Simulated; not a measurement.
# Ca, PBE: a self-consistent calculation at fixed positions

Program: an electronic-structure code (development build), plane waves with its own PAW datasets. The system is an isolated atom, molecule or cluster in a periodic box.

## Input

Lengths are in Å, energies in eV and positions fractional. Keys for the starting density, mixing and convergence are left out.

```yaml
crystal:
  lattice:
    - [5.495933, 0.0, 0.0]
    - [0.0, 5.48942, 0.0]
    - [0.0, 0.0, 6.304421]
  atoms:
    - { symbol: Ca, position: [0.889487, 0.679471, 0.121382] }
kpoints:
  mp_grid: { grid: [1, 1, 1], shift: [0.0, 0.0, 0.0] }
magnetization:
  spin_polarized: false
scf:
  occupations: { method: fermi_dirac }
  lower_state_search: "off"
hamiltonian:
  pseudopotentials: { kind: paw }
  xc: pbe
basis:
  ecutwfc: 420
```

## Result

- Free energy: -1816.8629 eV per cell, -1816.8629 eV per atom (its zero depends on the PAW datasets)
- Energy extrapolated to zero smearing: -1816.8628 eV per cell
- Valence electrons: 10
- k-points at the start of the run: 1
- Spin: not polarised

Electrons near each atom are the smooth valence density's integral over a sphere (radii in Å: Ca 1.40). The spheres may overlap, only waves up to 11 Å⁻¹ are summed, and the values aren't ionic charges.

| Atom | Electrons |
|---|---|
| Ca 1 | 8.13 |

Long-wave Fourier components of the smooth valence density, as its integral over the cell times exp(-iG·r), in electrons:

| h k l | d, Å | Re | Im |
|---|---|---|---|
| 0 0 1 | 6.304 | 5.86 | -5.60 |
| 1 0 0 | 5.496 | 5.82 | 4.85 |
| 0 1 0 | 5.489 | -3.25 | 6.84 |
| 1 0 1 | 4.143 | 6.72 | -0.46 |
| 1 0 -1 | 4.143 | 0.77 | 6.69 |
| 0 1 1 | 4.140 | 2.12 | 6.39 |
| 0 1 -1 | 4.140 | -6.29 | 2.40 |
| 1 1 0 | 3.884 | -5.87 | 2.72 |
| 1 -1 0 | 3.884 | 1.61 | -6.26 |
| 1 1 1 | 3.307 | -2.16 | 5.50 |
| 1 1 -1 | 3.307 | -5.59 | -1.91 |
| 1 -1 1 | 3.307 | -2.89 | -5.15 |
| 1 -1 -1 | 3.307 | 5.02 | -3.12 |
| 0 0 2 | 3.152 | 0.27 | -5.82 |

This state isn't known to be the ground state.
